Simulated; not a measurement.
# Nb2Se2K2, PBE with spin-orbit coupling: a self-consistent calculation at fixed positions

Program: an electronic-structure code (development build), plane waves with its own PAW datasets. The cell is a known structure type with other elements put in, at an estimated volume. It was generated, and needn't be a real material.

## Input

Lengths are in Å, energies in eV and positions fractional. Keys for the starting density, mixing and convergence are left out.

```yaml
crystal:
  lattice:
    - [4.50886727, 0.0, 0.0]
    - [0.0, 4.50886727, 0.0]
    - [0.0, 0.0, 7.57130571]
  atoms:
    - { symbol: Nb, position: [0.0, 0.0, 0.0], spin: 1, spin_axis: [0.0, 0.0, 1.0] }
    - { symbol: Nb, position: [0.5, 0.5, 0.0], spin: 1, spin_axis: [0.0, 0.0, 1.0] }
    - { symbol: Se, position: [0.0, 0.5, 0.2158] }
    - { symbol: Se, position: [0.5, 0.0, 0.7842] }
    - { symbol: K, position: [0.0, 0.5, 0.6579] }
    - { symbol: K, position: [0.5, 0.0, 0.3421] }
kpoints:
  mp_grid: { grid: [4, 4, 3], shift: [0.0, 0.0, 0.0] }
magnetization:
  noncollinear: true
  spin_orbit: true
scf:
  occupations: { method: fermi_dirac, width: 0.1079 }
hamiltonian:
  pseudopotentials: { kind: paw_fr }
  xc: pbe
basis:
  ecutwfc: 420
```

## Result

- Free energy: -23122.5522 eV per cell, -3853.7587 eV per atom (its zero depends on the PAW datasets)
- Energy extrapolated to zero smearing: -23122.4959 eV per cell
- Valence electrons: 76
- k-points at the start of the run: 12
- Spin: spinor wavefunctions, with every site's spin moment under 0.01 μB

Electrons near each atom are the smooth valence density's integral over a sphere (radii in Å: Nb 1.40, Se 1.40, K 1.40). The spheres may overlap, only waves up to 11 Å⁻¹ are summed, and the values aren't ionic charges.

| Atom | Electrons |
|---|---|
| Nb 1 | 11.21 |
| Nb 2 | 11.21 |
| Se 3 | 15.10 |
| Se 4 | 15.10 |
| K 5 | 7.90 |
| K 6 | 7.90 |

Long-wave Fourier components of the smooth valence density, as its integral over the cell times exp(-iG·r), in electrons:

| h k l | d, Å | Re | Im |
|---|---|---|---|
| 0 0 1 | 7.571 | 21.0 | 0.00 |
| 0 1 1 | 3.874 | 0.00 | 14.2 |
| 0 1 -1 | 3.874 | 0.00 | -14.2 |
| 1 0 1 | 3.874 | 0.00 | -14.2 |
| 1 0 -1 | 3.874 | 0.00 | 14.2 |
| 0 0 2 | 3.786 | -10.6 | 0.00 |
| 1 1 0 | 3.188 | -18.9 | 0.00 |
| 1 -1 0 | 3.188 | -18.9 | 0.00 |
| 1 1 1 | 2.938 | 14.2 | 0.00 |
| 1 1 -1 | 2.938 | 14.2 | 0.00 |
| 1 -1 1 | 2.938 | 14.2 | 0.00 |
| 1 -1 -1 | 2.938 | 14.2 | 0.00 |
| 0 1 2 | 2.899 | 0.00 | 17.6 |
| 0 1 -2 | 2.899 | 0.00 | -17.6 |

This state isn't known to be the ground state.
